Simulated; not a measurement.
# ErRh3B2, r2SCAN: a self-consistent calculation at fixed positions

Program: an electronic-structure code (development build), plane waves with its own PAW datasets. The cell is strained, with displaced atoms. It was generated, and needn't be a real material.

## Input

Lengths are in Å, energies in eV and positions fractional. Keys for the starting density, mixing and convergence are left out.

```yaml
crystal:
  lattice:
    - [2.72606, 4.722752, 0.006407]
    - [2.748228, -4.735593, -0.000151]
    - [0.015715, -0.002241, -3.168865]
  atoms:
    - { symbol: Er, position: [0.004075, 0.997965, 0.988977], spin: 3.0 }
    - { symbol: Rh, position: [0.496681, 0.494719, 0.494552], spin: 1.0 }
    - { symbol: Rh, position: [0.504559, 0.004176, 0.508255], spin: 1.0 }
    - { symbol: Rh, position: [0.0134, 0.514907, 0.490737], spin: 1.0 }
    - { symbol: B, position: [0.349598, 0.675233, 0.982765], spin: 0.0 }
    - { symbol: B, position: [0.665146, 0.331124, 0.997595], spin: 0.0 }
kpoints:
  mp_grid: { grid: [4, 4, 6], shift: [0.0, 0.0, 0.0] }
magnetization:
  spin_polarized: true
scf:
  occupations: { method: methfessel_paxton, width: 0.0812 }
hamiltonian:
  pseudopotentials: { kind: paw }
  xc: r2scan
basis:
  ecutwfc: 500
```

## Result

- Free energy: -31662.9627 eV per cell, -5277.1605 eV per atom (its zero depends on the PAW datasets)
- Energy extrapolated to zero smearing: -31662.9628 eV per cell
- Valence electrons: 79
- k-points at the start of the run: 52
- Spin: collinear
- Total spin moment of the cell: about 3.1 μB

Electrons near each atom are the smooth valence density's integral over a sphere (radii in Å: Er 1.40, Rh 1.40, B 1.15). The spheres may overlap, only waves up to 11 Å⁻¹ are summed, and the values aren't ionic charges. The spin moments are the program's own, from other spheres that don't overlap.

| Atom | Electrons | Spin moment, μB |
|---|---|---|
| Er 1 | 19.80 | 2.96 |
| Rh 2 | 16.60 | 0.02 |
| Rh 3 | 16.61 | 0.01 |
| Rh 4 | 16.53 | 0.08 |
| B 5 | 2.91 | -0.01 |
| B 6 | 2.86 | -0.01 |

Long-wave Fourier components of the smooth valence density, as its integral over the cell times exp(-iG·r), in electrons:

| h k l | d, Å | Re | Im |
|---|---|---|---|
| 0 1 0 | 4.747 | 2.04 | 0.75 |
| 1 -1 0 | 4.729 | 1.92 | -0.91 |
| 1 0 0 | 4.728 | 1.61 | -1.43 |
| 0 0 1 | 3.169 | -15.8 | 0.78 |
| 1 -2 0 | 2.738 | 5.62 | 0.52 |
| 1 1 0 | 2.737 | 5.83 | 2.51 |
| 2 -1 0 | 2.727 | 5.64 | -0.68 |
| 0 1 1 | 2.641 | 21.5 | 2.09 |
| 1 0 1 | 2.635 | 21.4 | 0.55 |
| 1 -1 -1 | 2.634 | 21.6 | -0.86 |
| 1 -1 1 | 2.631 | 21.4 | 0.28 |
| 0 1 -1 | 2.631 | 21.5 | -2.36 |
| 1 0 -1 | 2.629 | 21.3 | 0.35 |
| 0 2 0 | 2.374 | 36.1 | -1.12 |

This state isn't known to be the ground state. An open f shell has many self-consistent states, and a run often ends in a higher one.
